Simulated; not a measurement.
# NaOCN, revPBE: a self-consistent calculation at fixed positions

Program: an electronic-structure code (development build), plane waves with its own PAW datasets. The cell is strained, with displaced atoms. It was generated, and needn't be a real material.

## Input

Lengths are in Å, energies in eV and positions fractional. Keys for the starting density, mixing and convergence are left out.

```yaml
crystal:
  lattice:
    - [1.121733, -3.425327, -0.041814]
    - [-0.068539, 1.858598, -2.937905]
    - [4.39448, 3.537561, 0.234773]
  atoms:
    - { symbol: Na, position: [0.44923, 0.463637, 0.502525] }
    - { symbol: O, position: [0.895292, 0.063333, 0.741816] }
    - { symbol: C, position: [0.022609, 0.991876, 0.99017] }
    - { symbol: "N", position: [0.111658, 0.920544, 0.226572] }
kpoints:
  mp_grid: { grid: [6, 6, 4], shift: [0.0, 0.5, 0.5] }
magnetization:
  spin_polarized: false
scf:
  occupations: { method: fermi_dirac, width: 0.0147 }
  lower_state_search: "off"
hamiltonian:
  pseudopotentials: { kind: paw }
  xc: revpbe
basis:
  ecutwfc: 420
```

## Result

- Free energy: -2695.1693 eV per cell, -673.7923 eV per atom (its zero depends on the PAW datasets)
- Energy extrapolated to zero smearing: -2695.1693 eV per cell
- Valence electrons: 24
- k-points at the start of the run: 72
- Spin: not polarised

Electrons near each atom are the smooth valence density's integral over a sphere (radii in Å: Na 1.40, O 0.95, C 1.06, N 1.02). The spheres may overlap, only waves up to 11 Å⁻¹ are summed, and the values aren't ionic charges.

| Atom | Electrons |
|---|---|
| Na 1 | 8.36 |
| O 2 | 5.87 |
| C 3 | 4.98 |
| N 4 | 5.21 |

Long-wave Fourier components of the smooth valence density, as its integral over the cell times exp(-iG·r), in electrons:

| h k l | d, Å | Re | Im |
|---|---|---|---|
| 0 0 1 | 5.236 | -4.37 | 1.28 |
| 1 -1 -1 | 3.013 | 2.54 | -2.87 |
| 1 0 0 | 3.011 | 1.89 | -1.92 |
| 0 1 0 | 2.977 | 2.69 | -1.47 |
| 1 0 -1 | 2.954 | 13.4 | 0.41 |
| 1 -1 0 | 2.855 | 11.7 | 0.87 |
| 0 1 1 | 2.747 | 11.5 | 2.94 |
| 0 0 2 | 2.618 | 1.05 | -1.46 |
| 0 1 -1 | 2.453 | 4.89 | 0.69 |
| 1 -1 -2 | 2.422 | 5.12 | -0.02 |
| 1 0 1 | 2.363 | 3.39 | 2.16 |
| 1 0 -2 | 2.283 | -8.51 | -2.06 |
| 1 -1 1 | 2.191 | -9.49 | -0.31 |
| 0 1 2 | 2.108 | -8.88 | -1.58 |

This state isn't known to be the ground state.
